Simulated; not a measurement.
# O6Ba2MoMn, r2SCAN +U: a self-consistent calculation at fixed positions

Program: an electronic-structure code (development build), plane waves with its own PAW datasets. The cell is strained, with displaced atoms. It was generated, and needn't be a real material.

## Input

Lengths are in Å, energies in eV and positions fractional. Keys for the starting density, mixing and convergence are left out.

```yaml
crystal:
  lattice:
    - [-0.07693, 4.164999, 4.145291]
    - [3.977039, 0.045911, 4.02245]
    - [4.025138, 4.090257, -0.002188]
  atoms:
    - { symbol: O, position: [0.747874, 0.250885, 0.274914] }
    - { symbol: O, position: [0.246978, 0.751238, 0.262342] }
    - { symbol: O, position: [0.264243, 0.744046, 0.724056] }
    - { symbol: O, position: [0.758805, 0.269448, 0.715433] }
    - { symbol: O, position: [0.262881, 0.251215, 0.74266] }
    - { symbol: O, position: [0.729978, 0.730344, 0.268463] }
    - { symbol: Ba, position: [0.235703, 0.242779, 0.255987] }
    - { symbol: Ba, position: [0.755901, 0.752914, 0.758594] }
    - { symbol: Mo, position: [0.507596, 0.487614, 0.501897] }
    - { symbol: Mn, position: [0.016196, 0.991448, 0.990559] }
kpoints:
  mp_grid: { grid: [4, 4, 4], shift: [0.5, 0.5, 0.5] }
magnetization:
  spin_polarized: false
scf:
  occupations: { method: methfessel_paxton, width: 0.0926 }
  lower_state_search: "off"
hamiltonian:
  pseudopotentials: { kind: paw }
  xc: r2scan
  hubbard:
    projectors: all-electron-ortho-atomic
    sites: [{ species: Mn, l: d, u_eff: 2.02 }]
basis:
  ecutwfc: 500
```

## Result

- Free energy: -24218.9166 eV per cell, -2421.8917 eV per atom (its zero depends on the PAW datasets)
- Energy extrapolated to zero smearing: -24218.9153 eV per cell
- Valence electrons: 85
- k-points at the start of the run: 32
- Spin: not polarised

Electrons near each atom are the smooth valence density's integral over a sphere (radii in Å: O 0.95, Ba 1.40, Mo 1.40, Mn 1.40). The spheres may overlap, only waves up to 11 Å⁻¹ are summed, and the values aren't ionic charges.

| Atom | Electrons |
|---|---|
| O 1 | 5.76 |
| O 2 | 5.70 |
| O 3 | 5.74 |
| O 4 | 5.74 |
| O 5 | 5.73 |
| O 6 | 5.74 |
| Ba 7 | 7.39 |
| Ba 8 | 7.39 |
| Mo 9 | 13.61 |
| Mn 10 | 14.41 |

Eigenvalues of the Hubbard occupation matrices (for one spin):

- Mn 10 3d: 0.15 0.16 0.52 0.95 0.96

Long-wave Fourier components of the smooth valence density, as its integral over the cell times exp(-iG·r), in electrons:

| h k l | d, Å | Re | Im |
|---|---|---|---|
| 1 0 0 | 4.812 | 1.59 | -0.83 |
| 0 0 1 | 4.697 | -1.96 | 0.76 |
| 1 1 1 | 4.692 | -2.04 | -0.06 |
| 0 1 0 | 4.623 | 1.02 | -0.08 |
| 1 0 1 | 4.103 | 21.3 | -1.91 |
| 1 1 0 | 4.082 | 21.4 | -2.64 |
| 0 1 1 | 4.038 | 21.3 | 2.41 |
| 2 1 1 | 2.937 | 15.1 | -1.86 |
| 1 0 -1 | 2.916 | 15.0 | -2.36 |
| 1 -1 0 | 2.887 | 14.6 | -2.65 |
| 1 1 2 | 2.869 | 15.1 | 0.17 |
| 0 1 -1 | 2.853 | 14.8 | 1.41 |
| 1 2 1 | 2.828 | 14.4 | -0.18 |
| 2 1 0 | 2.503 | 4.81 | -1.15 |

This state isn't known to be the ground state.
